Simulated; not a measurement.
# Au2Be4, a composed functional: a self-consistent calculation at fixed positions

Program: an electronic-structure code (development build), plane waves with its own PAW datasets. The cell is a known structure type with other elements put in, then strained and with its atoms displaced. It was generated, and needn't be a real material.

## Input

Lengths are in Å, energies in eV and positions fractional. Keys for the starting density, mixing and convergence are left out.

```yaml
crystal:
  lattice:
    - [0.021912, 3.088486, 3.067013]
    - [3.198023, -0.044685, 3.133611]
    - [3.155173, 3.112233, -0.001835]
  atoms:
    - { symbol: Au, position: [0.01075, 0.003571, 0.002716] }
    - { symbol: Au, position: [0.268075, 0.290852, 0.224011] }
    - { symbol: Be, position: [0.564741, 0.665192, 0.59764] }
    - { symbol: Be, position: [0.139815, 0.654707, 0.600594] }
    - { symbol: Be, position: [0.625213, 0.633986, 0.092208] }
    - { symbol: Be, position: [0.642631, 0.075166, 0.640032] }
kpoints:
  mp_grid: { grid: [5, 5, 5], shift: [0.0, 0.5, 0.5] }
magnetization:
  spin_polarized: false
scf:
  occupations: { method: fermi_dirac }
  lower_state_search: "off"
hamiltonian:
  pseudopotentials: { kind: paw }
  xc:
    exchange: { pbe: { weight: 1.0, kappa: 0.694, mu: 0.2546 } }
    correlation: pbesol
basis:
  ecutwfc: 420
```

## Result

- Free energy: -26803.8908 eV per cell, -4467.3151 eV per atom (its zero depends on the PAW datasets)
- Energy extrapolated to zero smearing: -26803.8764 eV per cell
- Valence electrons: 46
- k-points at the start of the run: 63
- Spin: not polarised

Electrons near each atom are the smooth valence density's integral over a sphere (radii in Å: Au 1.40, Be 1.31). The spheres may overlap, only waves up to 11 Å⁻¹ are summed, and the values aren't ionic charges.

| Atom | Electrons |
|---|---|
| Au 1 | 18.24 |
| Au 2 | 18.23 |
| Be 3 | 2.44 |
| Be 4 | 2.43 |
| Be 5 | 2.44 |
| Be 6 | 2.35 |

Long-wave Fourier components of the smooth valence density, as its integral over the cell times exp(-iG·r), in electrons:

| h k l | d, Å | Re | Im |
|---|---|---|---|
| 0 1 0 | 3.673 | 9.34 | -11.5 |
| 0 0 1 | 3.607 | 14.3 | -12.2 |
| 1 1 1 | 3.603 | 14.7 | 10.5 |
| 1 0 0 | 3.570 | 10.3 | -13.2 |
| 0 1 1 | 3.165 | -0.33 | 0.62 |
| 1 0 1 | 3.122 | 0.00 | -1.49 |
| 1 1 0 | 3.100 | 0.87 | 3.24 |
| 1 2 1 | 2.238 | 15.9 | -5.07 |
| 1 -1 0 | 2.230 | 16.6 | 1.07 |
| 0 1 -1 | 2.224 | 16.0 | -3.66 |
| 1 1 2 | 2.216 | 16.6 | -1.57 |
| 1 0 -1 | 2.192 | 16.0 | -2.50 |
| 2 1 1 | 2.176 | 15.7 | -3.97 |
| 0 2 1 | 1.921 | 8.74 | 5.72 |

This state isn't known to be the ground state.
